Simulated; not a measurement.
# ReO6Sr2Zn, a composed functional: a self-consistent calculation at fixed positions

Program: an electronic-structure code (development build), plane waves with its own PAW datasets. The cell is strained, with displaced atoms. It was generated, and needn't be a real material.

## Input

Lengths are in Å, energies in eV and positions fractional. Keys for the starting density, mixing and convergence are left out.

```yaml
crystal:
  lattice:
    - [-0.003977, 5.692159, -0.001226]
    - [5.683763, -0.003977, -0.000832]
    - [2.84049, 2.844971, -4.085578]
  atoms:
    - { symbol: Re, position: [0.513242, 0.515639, 0.996138] }
    - { symbol: O, position: [0.262473, 0.262203, 0.472296] }
    - { symbol: O, position: [0.737507, 0.739573, 0.521287] }
    - { symbol: O, position: [0.207372, 0.295366, 0.011543] }
    - { symbol: O, position: [0.282236, 0.770231, 0.006505] }
    - { symbol: O, position: [0.773513, 0.717337, 0.994432] }
    - { symbol: O, position: [0.69594, 0.220275, 0.994466] }
    - { symbol: Sr, position: [0.754426, 0.254383, 0.498875] }
    - { symbol: Sr, position: [0.260147, 0.757466, 0.50272] }
    - { symbol: Zn, position: [0.004607, 0.990287, 0.009583] }
kpoints:
  mp_grid: { grid: [2, 2, 3], shift: [0, 0, 0] }
magnetization:
  spin_polarized: false
scf:
  occupations: { method: fermi_dirac, width: 0.011 }
hamiltonian:
  pseudopotentials: { kind: paw }
  xc: { exchange: pbesol, correlation: pbesol, exx: { coeff: 0.065 } }
basis:
  ecutwfc: 420
```

## Result

The hybrid ran on the mesh above. Its free energy and density were then corrected to a 4×4×5 mesh, by adding the change that a PBEsol run showed between the two meshes.

- Free energy: -24397.4728 eV per cell, -2439.7473 eV per atom (its zero depends on the PAW datasets)
- Valence electrons: 83
- k-points at the start of the run: 8
- Spin: not polarised

Electrons near each atom are the smooth valence density's integral over a sphere (radii in Å: Re 1.40, O 0.95, Sr 1.40, Zn 1.40). The spheres may overlap, only waves up to 11 Å⁻¹ are summed, and the values aren't ionic charges.

| Atom | Electrons |
|---|---|
| Re 1 | 14.38 |
| O 2 | 5.67 |
| O 3 | 5.69 |
| O 4 | 5.64 |
| O 5 | 5.69 |
| O 6 | 5.73 |
| O 7 | 5.66 |
| Sr 8 | 8.00 |
| Sr 9 | 7.99 |
| Zn 10 | 11.51 |

Long-wave Fourier components of the smooth valence density, as its integral over the cell times exp(-iG·r), in electrons:

| h k l | d, Å | Re | Im |
|---|---|---|---|
| 1 0 1 | 4.671 | -3.14 | -0.50 |
| 1 0 0 | 4.669 | -2.81 | 0.49 |
| 0 1 1 | 4.666 | -3.34 | 0.98 |
| 0 1 0 | 4.665 | -2.62 | 1.74 |
| 0 0 1 | 4.085 | 17.9 | -0.70 |
| 1 -1 0 | 4.025 | 16.7 | 0.03 |
| 1 1 1 | 4.019 | 16.6 | 0.25 |
| 1 -1 1 | 2.867 | 15.2 | -0.92 |
| 1 -1 -1 | 2.867 | 14.8 | 0.34 |
| 1 1 2 | 2.866 | 14.7 | -2.01 |
| 1 1 0 | 2.864 | 14.9 | -1.20 |
| 2 0 1 | 2.846 | 17.6 | -4.53 |
| 0 2 1 | 2.842 | 17.3 | -1.12 |
| 1 0 2 | 2.457 | 0.78 | -0.95 |

This state isn't known to be the ground state.
